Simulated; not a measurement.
# Tb4Rh4, a composed functional: a self-consistent calculation at fixed positions

Program: an electronic-structure code (development build), plane waves with its own PAW datasets. The cell is strained, with displaced atoms. It was generated, and needn't be a real material.

## Input

Lengths are in Å, energies in eV and positions fractional. Keys for the starting density, mixing and convergence are left out.

```yaml
crystal:
  lattice:
    - [3.420715, 3.427569, -3.427606]
    - [-3.422491, 3.422605, 3.420865]
    - [3.42594, -0.004259, 3.428572]
  atoms:
    - { symbol: Tb, position: [0.26123, 0.24745, 0.504243] }
    - { symbol: Tb, position: [0.755703, 0.758206, 0.500342] }
    - { symbol: Tb, position: [0.502972, 0.000826, 0.003162] }
    - { symbol: Tb, position: [0.00212, 0.503096, 0.009259] }
    - { symbol: Rh, position: [0.003085, 0.003383, 0.002345] }
    - { symbol: Rh, position: [0.497611, 0.505397, 0.016544] }
    - { symbol: Rh, position: [0.744053, 0.252083, 0.494617] }
    - { symbol: Rh, position: [0.255231, 0.746367, 0.498767] }
kpoints:
  mp_grid: { grid: [3, 3, 4], shift: [0.5, 0.0, 0.0] }
magnetization:
  spin_polarized: false
scf:
  occupations: { method: fermi_dirac }
  lower_state_search: "off"
hamiltonian:
  pseudopotentials: { kind: paw }
  xc:
    exchange: { pbe: { weight: 1.0, kappa: 0.932, mu: 0.1526 } }
    correlation: lyp
basis:
  ecutwfc: 420
```

## Result

- Free energy: -64808.3599 eV per cell, -8101.0450 eV per atom (its zero depends on the PAW datasets)
- Energy extrapolated to zero smearing: -64806.8069 eV per cell
- Valence electrons: 144
- k-points at the start of the run: 19
- Spin: not polarised

Electrons near each atom are the smooth valence density's integral over a sphere (radii in Å: Tb 1.40, Rh 1.40). The spheres may overlap, only waves up to 11 Å⁻¹ are summed, and the values aren't ionic charges.

| Atom | Electrons |
|---|---|
| Tb 1 | 17.03 |
| Tb 2 | 17.02 |
| Tb 3 | 17.03 |
| Tb 4 | 17.01 |
| Rh 5 | 16.23 |
| Rh 6 | 16.22 |
| Rh 7 | 16.23 |
| Rh 8 | 16.22 |

Long-wave Fourier components of the smooth valence density, as its integral over the cell times exp(-iG·r), in electrons:

| h k l | d, Å | Re | Im |
|---|---|---|---|
| 1 0 0 | 5.595 | -1.60 | -0.40 |
| 0 1 0 | 5.589 | 0.57 | 0.40 |
| 0 0 1 | 4.847 | -0.09 | -3.03 |
| 1 -1 0 | 4.841 | -0.03 | -0.18 |
| 1 0 -1 | 3.667 | 0.77 | -0.97 |
| 0 1 -1 | 3.664 | -0.42 | -1.28 |
| 0 1 1 | 3.660 | -0.30 | 1.99 |
| 1 0 1 | 3.660 | 2.01 | 0.22 |
| 1 -1 -1 | 3.426 | -3.69 | 1.09 |
| 1 1 0 | 3.425 | -3.53 | 2.01 |
| 1 -1 1 | 3.424 | -3.54 | 2.00 |
| 2 -1 0 | 2.921 | 0.31 | -1.00 |
| 1 -2 0 | 2.918 | 3.46 | -0.29 |
| 1 1 -1 | 2.800 | -0.08 | -0.62 |

This state isn't known to be the ground state.
